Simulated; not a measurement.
# S2Y2, HSE06: a self-consistent calculation at fixed positions

Program: an electronic-structure code (development build), plane waves with its own PAW datasets. The system is an isolated atom, molecule or cluster in a periodic box.

## Input

Lengths are in Å, energies in eV and positions fractional. Keys for the starting density, mixing and convergence are left out.

```yaml
crystal:
  lattice:
    - [13.419431, 0.0, 0.0]
    - [0.0, 15.274447, 0.0]
    - [0.0, 0.0, 13.796359]
  atoms:
    - { symbol: S, position: [0.54429916, 0.418949384, 0.491288497] }
    - { symbol: "Y", position: [0.39793929, 0.349611275, 0.612932746] }
    - { symbol: "Y", position: [0.463469045, 0.57663346, 0.498238761] }
    - { symbol: S, position: [0.60206071, 0.650388725, 0.387067254] }
kpoints:
  mp_grid: { grid: [1, 1, 1], shift: [0, 0, 0] }
magnetization:
  spin_polarized: false
scf:
  occupations: { method: cold, width: 0.0402 }
hamiltonian:
  pseudopotentials: { kind: paw }
  xc: hse06
basis:
  ecutwfc: 420
```

## Result

- Free energy: -9505.0298 eV per cell, -2376.2575 eV per atom (its zero depends on the PAW datasets)
- Valence electrons: 34
- k-points at the start of the run: 1
- Spin: not polarised

Electrons near each atom are the smooth valence density's integral over a sphere (radii in Å: S 1.32, Y 1.40). The spheres may overlap, only waves up to 11 Å⁻¹ are summed, and the values aren't ionic charges.

| Atom | Electrons |
|---|---|
| S 1 | 5.19 |
| Y 2 | 8.57 |
| Y 3 | 8.74 |
| S 4 | 5.09 |

Long-wave Fourier components of the smooth valence density, as its integral over the cell times exp(-iG·r), in electrons:

| h k l | d, Å | Re | Im |
|---|---|---|---|
| 0 1 0 | 15.274 | -24.1 | -1.54 |
| 0 0 1 | 13.796 | -28.6 | 1.99 |
| 1 0 0 | 13.419 | -28.7 | -2.74 |
| 0 1 1 | 10.238 | 29.1 | -0.32 |
| 0 1 -1 | 10.238 | 12.5 | 1.86 |
| 1 1 0 | 10.081 | 14.8 | 2.66 |
| 1 -1 0 | 10.081 | 26.6 | 0.94 |
| 1 0 1 | 9.620 | 30.7 | 0.71 |
| 1 0 -1 | 9.620 | 18.3 | 3.51 |
| 1 1 1 | 8.140 | -24.1 | -2.09 |
| 1 1 -1 | 8.140 | -4.28 | -1.32 |
| 1 -1 1 | 8.140 | -19.3 | 0.69 |
| 1 -1 -1 | 8.140 | -24.9 | -2.99 |
| 0 2 0 | 7.637 | 3.75 | 0.82 |

This state isn't known to be the ground state.
